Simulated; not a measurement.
# La4Sn10, a composed functional: a self-consistent calculation at fixed positions

Program: an electronic-structure code (development build), plane waves with its own PAW datasets. The cell is a slab in vacuum. It was generated, and needn't be a real material.

## Input

Lengths are in Å, energies in eV and positions fractional. Keys for the starting density, mixing and convergence are left out.

```yaml
crystal:
  lattice:
    - [4.54936, 0.0, 0.0]
    - [2.600001, 16.961329, 0.0]
    - [0.0, 0.0, 14.719877]
  atoms:
    - { symbol: La, position: [0.464588, 0.124199, 0.235686] }
    - { symbol: La, position: [0.565225, 0.858005, 0.24122] }
    - { symbol: La, position: [0.28155, 0.400862, 0.232037] }
    - { symbol: La, position: [0.691048, 0.58307, 0.235054] }
    - { symbol: Sn, position: [0.013844, 0.991598, 0.237108] }
    - { symbol: Sn, position: [0.503141, 0.994644, 0.080514] }
    - { symbol: Sn, position: [0.13159, 0.719044, 0.239619] }
    - { symbol: Sn, position: [0.850374, 0.265758, 0.232471] }
    - { symbol: Sn, position: [0.35048, 0.272398, 0.072052] }
    - { symbol: Sn, position: [0.644791, 0.72107, 0.079166] }
    - { symbol: Sn, position: [0.061928, 0.863709, 0.080221] }
    - { symbol: Sn, position: [0.921541, 0.134229, 0.071834] }
    - { symbol: Sn, position: [0.225961, 0.556003, 0.074301] }
    - { symbol: Sn, position: [0.786526, 0.438761, 0.073689] }
kpoints:
  mp_grid: { grid: [4, 1, 1], shift: [0.5, 0.5, 0.0] }
magnetization:
  spin_polarized: false
scf:
  occupations: { method: fermi_dirac }
  lower_state_search: "off"
hamiltonian:
  pseudopotentials: { kind: paw }
  xc: { exchange: r2scan, correlation: pbe }
basis:
  ecutwfc: 500
```

## Result

- Free energy: -85437.2567 eV per cell, -6102.6612 eV per atom (its zero depends on the PAW datasets)
- Energy extrapolated to zero smearing: -85437.0467 eV per cell
- Valence electrons: 184
- k-points at the start of the run: 2
- Spin: not polarised

Electrons near each atom are the smooth valence density's integral over a sphere (radii in Å: La 1.40, Sn 1.40). The spheres may overlap, only waves up to 11 Å⁻¹ are summed, and the values aren't ionic charges.

| Atom | Electrons |
|---|---|
| La 1 | 8.25 |
| La 2 | 8.24 |
| La 3 | 8.22 |
| La 4 | 8.22 |
| Sn 5 | 12.32 |
| Sn 6 | 12.16 |
| Sn 7 | 12.26 |
| Sn 8 | 12.27 |
| Sn 9 | 12.09 |
| Sn 10 | 12.08 |
| Sn 11 | 12.15 |
| Sn 12 | 12.12 |
| Sn 13 | 12.16 |
| Sn 14 | 12.17 |

Long-wave Fourier components of the smooth valence density, as the integral over the cell of the density times exp(-iG·r), in electrons:

| h k l | d, Å | Re | Im |
|---|---|---|---|
| 0 1 0 | 16.961 | 7.90 | 0.50 |
| 0 0 1 | 14.720 | 92.1 | -126 |
| 0 1 1 | 11.117 | 2.75 | -8.95 |
| 0 1 -1 | 11.117 | -0.38 | 6.10 |
| 0 2 0 | 8.481 | -1.77 | 0.00 |
| 0 0 2 | 7.360 | -22.1 | -84.7 |
| 0 2 1 | 7.348 | 3.45 | 4.11 |
| 0 2 -1 | 7.348 | 3.13 | -3.76 |
| 0 1 2 | 6.752 | -6.49 | -4.47 |
| 0 1 -2 | 6.752 | -5.64 | -0.32 |
| 0 3 0 | 5.654 | 4.07 | 2.54 |
| 0 2 2 | 5.559 | 8.57 | -2.63 |
| 0 2 -2 | 5.559 | 6.93 | 2.61 |
| 0 3 1 | 5.278 | -3.88 | -7.30 |

This state isn't known to be the ground state.
